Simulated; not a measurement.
# In3S6Ni, r2SCAN0: a self-consistent calculation at fixed positions

Program: an electronic-structure code (development build), plane waves with its own PAW datasets. The cell is a known structure type with other elements put in, at an estimated volume. It was generated, and needn't be a real material.

## Input

Lengths are in Å, energies in eV and positions fractional. Keys for the starting density, mixing and convergence are left out.

```yaml
crystal:
  lattice:
    - [6.134216, 0.0, 0.0]
    - [-3.067108, 5.312387, 0.0]
    - [-3.067108, 1.770796, 5.904704]
  atoms:
    - { symbol: In, position: [0.337, 0.663, 0.011] }
    - { symbol: In, position: [0.663, 0.337, 0.989] }
    - { symbol: S, position: [0.583, 0.76, 0.741] }
    - { symbol: S, position: [0.24, 0.082, 0.741] }
    - { symbol: S, position: [0.918, 0.417, 0.741] }
    - { symbol: S, position: [0.417, 0.24, 0.259] }
    - { symbol: S, position: [0.76, 0.918, 0.259] }
    - { symbol: S, position: [0.082, 0.583, 0.259] }
    - { symbol: In, position: [0.0, 0.0, 0.0] }
    - { symbol: Ni, position: [0.5, 0.5, 0.5] }
kpoints:
  mp_grid: { grid: [2, 2, 2], shift: [0, 0, 0] }
magnetization:
  spin_polarized: false
scf:
  occupations: { method: cold, width: 0.0385 }
hamiltonian:
  pseudopotentials: { kind: paw }
  xc: r2scan0
basis:
  ecutwfc: 500
```

## Result

The hybrid ran on the mesh above. Its free energy and density were then corrected to a 4×4×3 mesh, by adding the change that an r2SCAN run showed between the two meshes.

- Free energy: -28113.8436 eV per cell, -2811.3844 eV per atom (its zero depends on the PAW datasets)
- Valence electrons: 93
- k-points at the start of the run: 4
- Spin: not polarised

Electrons near each atom are the smooth valence density's integral over a sphere (radii in Å: In 1.40, S 1.32, Ni 1.38). The spheres may overlap, only waves up to 11 Å⁻¹ are summed, and the values aren't ionic charges.

| Atom | Electrons |
|---|---|
| In 1 | 11.53 |
| In 2 | 11.53 |
| S 3 | 5.38 |
| S 4 | 5.38 |
| S 5 | 5.38 |
| S 6 | 5.38 |
| S 7 | 5.38 |
| S 8 | 5.38 |
| In 9 | 11.58 |
| Ni 10 | 17.30 |

Long-wave Fourier components of the smooth valence density, as its integral over the cell times exp(-iG·r), in electrons:

| h k l | d, Å | Re | Im |
|---|---|---|---|
| 0 0 1 | 5.905 | 14.5 | 0.00 |
| 0 1 0 | 5.088 | -15.8 | 0.00 |
| 1 0 0 | 5.088 | -15.8 | 0.00 |
| 1 -1 -1 | 5.088 | -15.8 | 0.00 |
| 1 0 -1 | 4.556 | 16.3 | 0.00 |
| 1 -1 0 | 4.556 | 16.3 | 0.00 |
| 0 1 1 | 4.556 | 16.3 | 0.00 |
| 0 1 -1 | 3.402 | 12.9 | 0.00 |
| 1 0 1 | 3.402 | 12.9 | 0.00 |
| 1 -1 -2 | 3.402 | 12.9 | 0.00 |
| 1 1 0 | 3.067 | 28.5 | 0.00 |
| 1 -2 -1 | 3.067 | 28.5 | 0.00 |
| 2 -1 -1 | 3.067 | 28.5 | 0.00 |
| 0 0 2 | 2.952 | 20.3 | 0.00 |

This state isn't known to be the ground state.
